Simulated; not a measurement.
# B2Cu, LDA: a self-consistent calculation at fixed positions

Program: an electronic-structure code (development build), plane waves with its own PAW datasets. The cell is a known structure type with other elements put in, at an estimated volume. It was generated, and needn't be a real material.

## Input

Lengths are in Å, energies in eV and positions fractional. Keys for the starting density, mixing and convergence are left out.

```yaml
crystal:
  lattice:
    - [2.88138634, 0.0, 0.0]
    - [-1.44069317, 2.49535417, 0.0]
    - [0.0, 0.0, 3.29163008]
  atoms:
    - { symbol: B, position: [0.3333, 0.6667, 0.5] }
    - { symbol: B, position: [0.6666, 0.3333, 0.5] }
    - { symbol: Cu, position: [0.0, 0.0, 0.0] }
kpoints:
  mp_grid: { grid: [7, 7, 6], shift: [0.0, 0.0, 0.5] }
magnetization:
  spin_polarized: false
scf:
  occupations: { method: fermi_dirac }
  lower_state_search: "off"
hamiltonian:
  pseudopotentials: { kind: paw }
  xc: lda
basis:
  ecutwfc: 420
```

## Result

- Free energy: -6854.0365 eV per cell, -2284.6788 eV per atom (its zero depends on the PAW datasets)
- Energy extrapolated to zero smearing: -6854.0209 eV per cell
- Valence electrons: 25
- k-points at the start of the run: 48
- Spin: not polarised

Electrons near each atom are the smooth valence density's integral over a sphere (radii in Å: B 1.15, Cu 1.40). The spheres may overlap, only waves up to 11 Å⁻¹ are summed, and the values aren't ionic charges.

| Atom | Electrons |
|---|---|
| B 1 | 3.57 |
| B 2 | 3.57 |
| Cu 3 | 18.97 |

Long-wave Fourier components of the smooth valence density, as its integral over the cell times exp(-iG·r), in electrons:

| h k l | d, Å | Re | Im |
|---|---|---|---|
| 0 0 1 | 3.292 | 11.8 | 0.00 |
| 0 1 0 | 2.495 | 12.2 | 0.00 |
| 1 0 0 | 2.495 | 12.2 | 0.00 |
| 1 -1 0 | 2.495 | 12.2 | 0.00 |
| 0 1 1 | 1.988 | 11.9 | 0.00 |
| 0 1 -1 | 1.988 | 11.9 | 0.00 |
| 1 0 1 | 1.988 | 11.9 | 0.00 |
| 1 0 -1 | 1.988 | 11.9 | 0.00 |
| 1 -1 1 | 1.988 | 11.9 | 0.00 |
| 1 -1 -1 | 1.988 | 11.9 | 0.00 |
| 0 0 2 | 1.646 | 10.1 | 0.00 |
| 1 1 0 | 1.441 | 8.11 | 0.00 |
| 1 -2 0 | 1.441 | 8.11 | 0.00 |
| 2 -1 0 | 1.441 | 8.11 | 0.00 |

This state isn't known to be the ground state.
